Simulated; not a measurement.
# NiTiO3, PBE: a self-consistent calculation at fixed positions

Program: an electronic-structure code (development build), plane waves with its own PAW datasets. The cell is a known structure type with other elements put in, at an estimated volume. It was generated, and needn't be a real material.

## Input

Lengths are in Å, energies in eV and positions fractional. Keys for the starting density, mixing and convergence are left out.

```yaml
crystal:
  lattice:
    - [3.4426, 0.0, 0.0]
    - [0.0, 3.4426, 0.0]
    - [0.0, 0.0, 3.4426]
  atoms:
    - { symbol: Ni, position: [0.0, 0.0, 0.0], spin: 2, spin_axis: [0.0, 0.0, 1.0] }
    - { symbol: Ti, position: [0.5, 0.5, 0.5], spin: -1, spin_axis: [0.0, 0.0, 1.0] }
    - { symbol: O, position: [0.0, 0.0, 0.5] }
    - { symbol: O, position: [0.5, 0.0, 0.0] }
    - { symbol: O, position: [0.0, 0.5, 0.0] }
kpoints:
  mp_grid: { grid: [5, 5, 5], shift: [0.5, 0.5, 0.5] }
magnetization:
  noncollinear: true
  spin_orbit: false
scf:
  occupations: { method: fermi_dirac }
hamiltonian:
  pseudopotentials: { kind: paw }
  xc: pbe
basis:
  ecutwfc: 420
```

## Result

- Free energy: -10038.2521 eV per cell, -2007.6504 eV per atom (its zero depends on the PAW datasets)
- Energy extrapolated to zero smearing: -10038.1878 eV per cell
- Valence electrons: 48
- k-points at the start of the run: 10
- Spin: spinor wavefunctions
- Total spin moment of the cell: about (0.0, 0.0, -0.4) μB

Electrons near each atom are the smooth valence density's integral over a sphere (radii in Å: Ni 1.38, Ti 1.40, O 0.95). The spheres may overlap, only waves up to 11 Å⁻¹ are summed, and the values aren't ionic charges. The spin moments are the program's own, under a smooth weight round each atom that overlaps its neighbours', so an atom can show some of a neighbour's spin and they needn't add up to the total.

| Atom | Electrons | Spin moment (x, y, z), μB |
|---|---|---|
| Ni 1 | 21.51 | 0.00, 0.00, 0.30 |
| Ti 2 | 10.57 | 0.00, 0.00, -0.71 |
| O 3 | 5.89 | 0.00, 0.00, 0.07 |
| O 4 | 5.89 | 0.00, 0.00, 0.07 |
| O 5 | 5.89 | 0.00, 0.00, 0.07 |

Long-wave Fourier components of the smooth valence density, as the integral over the cell of the density times exp(-iG·r), in electrons:

| h k l | d, Å | Re | Im |
|---|---|---|---|
| 0 0 1 | 3.443 | 11.1 | 0.00 |
| 0 1 0 | 3.443 | 11.1 | 0.00 |
| 1 0 0 | 3.443 | 11.1 | 0.00 |
| 0 1 1 | 2.434 | 14.2 | 0.00 |
| 0 1 -1 | 2.434 | 14.2 | 0.00 |
| 1 0 1 | 2.434 | 14.2 | 0.00 |
| 1 0 -1 | 2.434 | 14.2 | 0.00 |
| 1 1 0 | 2.434 | 14.2 | 0.00 |
| 1 -1 0 | 2.434 | 14.2 | 0.00 |
| 1 1 1 | 1.988 | -3.43 | 0.00 |
| 1 1 -1 | 1.988 | -3.43 | 0.00 |
| 1 -1 1 | 1.988 | -3.43 | 0.00 |
| 1 -1 -1 | 1.988 | -3.43 | 0.00 |
| 0 0 2 | 1.721 | 20.2 | 0.00 |

This state isn't known to be the ground state.
